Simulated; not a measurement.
# PdO2Ag2, a composed functional: a self-consistent calculation at fixed positions

Program: an electronic-structure code (development build), plane waves with its own PAW datasets. The cell is strained, with displaced atoms. It was generated, and needn't be a real material.

## Input

Lengths are in Å, energies in eV and positions fractional. Keys for the starting density, mixing and convergence are left out.

```yaml
crystal:
  lattice:
    - [0.042445, 2.926728, 0.022664]
    - [4.431537, 0.064276, -0.01485]
    - [2.253124, 1.458216, -4.833894]
  atoms:
    - { symbol: Pd, position: [0.088951, 0.987379, 0.97091] }
    - { symbol: O, position: [0.282812, 0.850241, 0.273923] }
    - { symbol: O, position: [0.649677, 0.148138, 0.747965] }
    - { symbol: Ag, position: [0.428446, 0.366347, 0.275052] }
    - { symbol: Ag, position: [0.611867, 0.698029, 0.71649] }
kpoints:
  mp_grid: { grid: [6, 5, 4], shift: [0.5, 0.5, 0.0] }
magnetization:
  spin_polarized: false
scf:
  occupations: { method: fermi_dirac }
  lower_state_search: "off"
hamiltonian:
  pseudopotentials: { kind: paw }
  xc: { exchange: { b88: 0.19, pbe: 0.81 }, correlation: pbe }
basis:
  ecutwfc: 420
```

## Result

- Free energy: -23292.5703 eV per cell, -4658.5141 eV per atom (its zero depends on the PAW datasets)
- Energy extrapolated to zero smearing: -23292.5626 eV per cell
- Valence electrons: 68
- k-points at the start of the run: 60
- Spin: not polarised

Electrons near each atom are the smooth valence density's integral over a sphere (radii in Å: Pd 1.40, O 0.95, Ag 1.40). The spheres may overlap, only waves up to 11 Å⁻¹ are summed, and the values aren't ionic charges.

| Atom | Electrons |
|---|---|
| Pd 1 | 18.68 |
| O 2 | 5.72 |
| O 3 | 5.87 |
| Ag 4 | 18.07 |
| Ag 5 | 18.21 |

Long-wave Fourier components of the smooth valence density, as its integral over the cell times exp(-iG·r), in electrons:

| h k l | d, Å | Re | Im |
|---|---|---|---|
| 0 0 1 | 4.837 | 7.98 | 2.59 |
| 0 1 1 | 4.039 | -1.34 | 7.05 |
| 0 1 0 | 4.017 | 4.96 | 4.19 |
| 1 0 0 | 2.812 | -14.0 | -4.01 |
| 1 0 1 | 2.788 | -6.20 | -4.18 |
| 0 1 2 | 2.616 | 20.9 | 2.54 |
| 0 1 -1 | 2.599 | 24.0 | -6.34 |
| 1 1 1 | 2.475 | 22.8 | -10.2 |
| 0 0 2 | 2.419 | -18.0 | 3.44 |
| 1 -1 0 | 2.409 | 19.1 | -5.72 |
| 0 2 1 | 2.215 | 31.4 | -4.37 |
| 1 1 0 | 2.211 | 10.1 | -2.91 |
| 1 1 2 | 2.195 | 0.40 | 0.48 |
| 1 0 -1 | 2.184 | 25.1 | -5.96 |

This state isn't known to be the ground state.
